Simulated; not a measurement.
# O12Re2Bi2Ba4, PBE: a self-consistent calculation at fixed positions

Program: an electronic-structure code (development build), plane waves with its own PAW datasets. The cell is a slab in vacuum. It was generated, and needn't be a real material.

## Input

Lengths are in Å, energies in eV and positions fractional. Keys for the starting density, mixing and convergence are left out.

```yaml
crystal:
  lattice:
    - [6.073537, 0.0, 0.0]
    - [3.191804, -5.061226, 0.0]
    - [0.0, 0.0, 24.94334448]
  atoms:
    - { symbol: O, position: [0.269836, 0.818734, 0.33728476] }
    - { symbol: O, position: [0.596491, 0.120779, 0.52052773] }
    - { symbol: O, position: [0.778352, 0.29066, 0.33885227] }
    - { symbol: O, position: [0.124316, 0.619459, 0.5229485] }
    - { symbol: O, position: [0.954801, 0.46436, 0.43319463] }
    - { symbol: O, position: [0.249044, 0.790381, 0.62144594] }
    - { symbol: O, position: [0.433989, 0.979331, 0.42811999] }
    - { symbol: O, position: [0.741059, 0.294221, 0.61315715] }
    - { symbol: O, position: [0.43759, 0.459272, 0.43303495] }
    - { symbol: O, position: [0.751767, 0.804273, 0.61830664] }
    - { symbol: O, position: [0.777739, 0.81533, 0.33736032] }
    - { symbol: O, position: [0.08541, 0.147002, 0.52563088] }
    - { symbol: Re, position: [0.271345, 0.324757, 0.47807513] }
    - { symbol: Re, position: [0.560158, 0.632406, 0.66375241] }
    - { symbol: Bi, position: [0.632543, 0.597862, 0.38638379] }
    - { symbol: Bi, position: [0.927114, 0.970043, 0.57459661] }
    - { symbol: Ba, position: [0.292823, 0.260814, 0.33624759] }
    - { symbol: Ba, position: [0.60089, 0.625637, 0.52193485] }
    - { symbol: Ba, position: [0.942111, 0.974584, 0.43139616] }
    - { symbol: Ba, position: [0.255904, 0.297258, 0.61591296] }
kpoints:
  mp_grid: { grid: [4, 4, 1], shift: [0.0, 0.0, 0.0] }
magnetization:
  spin_polarized: false
scf:
  occupations: { method: fermi_dirac }
hamiltonian:
  pseudopotentials: { kind: paw }
  xc: pbe
basis:
  ecutwfc: 420
```

## Result

- Free energy: -77130.9079 eV per cell, -3856.5454 eV per atom (its zero depends on the PAW datasets)
- Energy extrapolated to zero smearing: -77130.5943 eV per cell
- Valence electrons: 172
- k-points at the start of the run: 10
- Spin: not polarised

Electrons near each atom are the smooth valence density's integral over a sphere (radii in Å: O 0.95, Re 1.40, Bi 1.40, Ba 1.40). The spheres may overlap, only waves up to 11 Å⁻¹ are summed, and the values aren't ionic charges.

| Atom | Electrons |
|---|---|
| O 1 | 5.46 |
| O 2 | 5.72 |
| O 3 | 5.59 |
| O 4 | 5.78 |
| O 5 | 5.76 |
| O 6 | 5.75 |
| O 7 | 5.64 |
| O 8 | 5.75 |
| O 9 | 5.74 |
| O 10 | 5.61 |
| O 11 | 5.46 |
| O 12 | 5.66 |
| Re 13 | 14.15 |
| Re 14 | 13.52 |
| Bi 15 | 13.23 |
| Bi 16 | 13.46 |
| Ba 17 | 7.34 |
| Ba 18 | 7.40 |
| Ba 19 | 7.40 |
| Ba 20 | 7.37 |

Long-wave Fourier components of the smooth valence density, as its integral over the cell times exp(-iG·r), in electrons:

| h k l | d, Å | Re | Im |
|---|---|---|---|
| 0 0 1 | 24.943 | -134 | -5.17 |
| 0 0 2 | 12.472 | 51.3 | 4.08 |
| 0 0 3 | 8.314 | 17.0 | 2.04 |
| 0 0 4 | 6.236 | -33.6 | -5.40 |
| 1 1 0 | 5.278 | 4.47 | -7.60 |
| 1 1 1 | 5.164 | -2.24 | 9.16 |
| 1 1 -1 | 5.164 | -1.15 | -8.02 |
| 1 0 0 | 5.137 | -10.8 | 4.66 |
| 0 1 0 | 5.061 | -8.59 | 3.98 |
| 1 0 1 | 5.032 | 2.12 | -0.73 |
| 1 0 -1 | 5.032 | 6.58 | -0.83 |
| 0 0 5 | 4.989 | 10.4 | 0.54 |
| 0 1 1 | 4.960 | -1.60 | 3.16 |
| 0 1 -1 | 4.960 | 11.9 | -0.51 |

This state isn't known to be the ground state.
